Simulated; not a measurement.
# Tl2Pt4Be2, HSE06: a self-consistent calculation at fixed positions

Program: an electronic-structure code (development build), plane waves with its own PAW datasets. The cell is a known structure type with other elements put in, then strained and with its atoms displaced. It was generated, and needn't be a real material.

## Input

Lengths are in Å, energies in eV and positions fractional. Keys for the starting density, mixing and convergence are left out.

```yaml
crystal:
  lattice:
    - [-0.020002, 0.003285, 5.644159]
    - [3.601064, -3.626865, 2.807111]
    - [3.589379, 3.595178, -2.832825]
  atoms:
    - { symbol: Tl, position: [0.252882, 0.995915, 0.006604] }
    - { symbol: Tl, position: [0.733919, 0.002725, 0.989798] }
    - { symbol: Pt, position: [0.67778, 0.505836, 0.834662] }
    - { symbol: Pt, position: [0.169406, 0.170554, 0.506645] }
    - { symbol: Pt, position: [0.338119, 0.486162, 0.166985] }
    - { symbol: Pt, position: [0.817436, 0.84578, 0.49512] }
    - { symbol: Be, position: [0.747099, 0.500396, 0.500747] }
    - { symbol: Be, position: [0.248208, 0.498608, 0.495168] }
kpoints:
  mp_grid: { grid: [3, 2, 2], shift: [0, 0, 0] }
magnetization:
  spin_polarized: false
scf:
  occupations: { method: fermi_dirac, width: 0.0403 }
hamiltonian:
  pseudopotentials: { kind: paw }
  xc: hse06
basis:
  ecutwfc: 420
```

## Result

The hybrid ran on the mesh above. Its free energy and density were then corrected to a 4×4×4 mesh, by adding the change that a PBE run showed between the two meshes.

- Free energy: -73180.4618 eV per cell, -9147.5577 eV per atom (its zero depends on the PAW datasets)
- Valence electrons: 102
- k-points at the start of the run: 8
- Spin: not polarised

Electrons near each atom are the smooth valence density's integral over a sphere (radii in Å: Tl 1.40, Pt 1.40, Be 1.31). The spheres may overlap, only waves up to 11 Å⁻¹ are summed, and the values aren't ionic charges.

| Atom | Electrons |
|---|---|
| Tl 1 | 11.31 |
| Tl 2 | 11.31 |
| Pt 3 | 16.95 |
| Pt 4 | 16.95 |
| Pt 5 | 16.96 |
| Pt 6 | 16.91 |
| Be 7 | 2.56 |
| Be 8 | 2.41 |

Long-wave Fourier components of the smooth valence density, as its integral over the cell times exp(-iG·r), in electrons:

| h k l | d, Å | Re | Im |
|---|---|---|---|
| 0 1 0 | 5.119 | 3.30 | -1.48 |
| 0 0 1 | 5.074 | 2.62 | 0.28 |
| 1 0 -1 | 4.455 | 0.91 | -1.31 |
| 1 0 0 | 4.450 | -2.11 | 1.18 |
| 1 1 -1 | 4.445 | -1.77 | 0.27 |
| 1 1 0 | 4.424 | -3.57 | -0.19 |
| 0 1 -1 | 3.613 | -7.10 | 0.17 |
| 0 1 1 | 3.595 | -8.21 | 0.71 |
| 2 1 -1 | 2.822 | 27.2 | -1.68 |
| 1 -1 0 | 2.815 | 30.3 | 1.01 |
| 1 -1 -1 | 2.812 | -30.1 | -1.34 |
| 1 2 -1 | 2.804 | 33.4 | -1.08 |
| 1 1 -2 | 2.797 | -28.8 | 0.28 |
| 1 0 -2 | 2.796 | 31.2 | -0.24 |

This state isn't known to be the ground state.
